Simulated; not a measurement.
# Co4Sn4Dy4, PBE: a self-consistent calculation at fixed positions

Program: an electronic-structure code (development build), plane waves with its own PAW datasets. The cell matches entry 1527131 of the Crystallography Open Database, at 1.005 times its volume per atom.

## Input

Lengths are in Å, energies in eV and positions fractional. Keys for the starting density, mixing and convergence are left out.

```yaml
crystal:
  lattice:
    - [7.168064, 0.0, 0.0]
    - [0.0, 4.553664, 0.0]
    - [0.0, 0.0, 7.4866]
  atoms:
    - { symbol: Co, position: [0.161, 0.25, 0.561] }
    - { symbol: Co, position: [0.339, 0.75, 0.061] }
    - { symbol: Co, position: [0.661, 0.25, 0.939] }
    - { symbol: Co, position: [0.839, 0.75, 0.439] }
    - { symbol: Sn, position: [0.83, 0.25, 0.574] }
    - { symbol: Sn, position: [0.67, 0.75, 0.074] }
    - { symbol: Sn, position: [0.33, 0.25, 0.926] }
    - { symbol: Sn, position: [0.17, 0.75, 0.426] }
    - { symbol: Dy, position: [0.026, 0.25, 0.206] }
    - { symbol: Dy, position: [0.474, 0.75, 0.706] }
    - { symbol: Dy, position: [0.526, 0.25, 0.294] }
    - { symbol: Dy, position: [0.974, 0.75, 0.794] }
kpoints:
  mp_grid: { grid: [3, 4, 3], shift: [0.0, 0.0, 0.0] }
magnetization:
  spin_polarized: false
scf:
  occupations: { method: fermi_dirac }
  lower_state_search: "off"
hamiltonian:
  pseudopotentials: { kind: paw }
  xc: pbe
basis:
  ecutwfc: 420
```

## Result

- Free energy: -87011.1561 eV per cell, -7250.9297 eV per atom (its zero depends on the PAW datasets)
- Energy extrapolated to zero smearing: -87009.5535 eV per cell
- Valence electrons: 204
- k-points at the start of the run: 12
- Spin: not polarised

Electrons near each atom are the smooth valence density's integral over a sphere (radii in Å: Co 1.39, Sn 1.40, Dy 1.40). The spheres may overlap, only waves up to 11 Å⁻¹ are summed, and the values aren't ionic charges.

| Atom | Electrons |
|---|---|
| Co 1 | 16.79 |
| Co 2 | 16.79 |
| Co 3 | 16.79 |
| Co 4 | 16.79 |
| Sn 5 | 12.62 |
| Sn 6 | 12.62 |
| Sn 7 | 12.62 |
| Sn 8 | 12.62 |
| Dy 9 | 17.96 |
| Dy 10 | 17.96 |
| Dy 11 | 17.96 |
| Dy 12 | 17.96 |

Long-wave Fourier components of the smooth valence density, as its integral over the cell times exp(-iG·r), in electrons:

| h k l | d, Å | Re | Im |
|---|---|---|---|
| 1 0 1 | 5.178 | -31.8 | 0.00 |
| 1 0 -1 | 5.178 | -31.8 | 0.00 |
| 0 1 1 | 3.890 | -18.1 | 0.00 |
| 0 1 -1 | 3.890 | 18.1 | 0.00 |
| 0 0 2 | 3.743 | 13.8 | 0.00 |
| 2 0 0 | 3.584 | 9.49 | 0.00 |
| 1 1 1 | 3.419 | 11.5 | 0.00 |
| 1 1 -1 | 3.419 | 11.5 | 0.00 |
| 1 -1 1 | 3.419 | -11.5 | 0.00 |
| 1 -1 -1 | 3.419 | -11.5 | 0.00 |
| 1 0 2 | 3.318 | -10.9 | 0.00 |
| 1 0 -2 | 3.318 | 10.9 | 0.00 |
| 2 0 1 | 3.233 | -12.1 | 0.00 |
| 2 0 -1 | 3.233 | 12.1 | 0.00 |

This state isn't known to be the ground state.
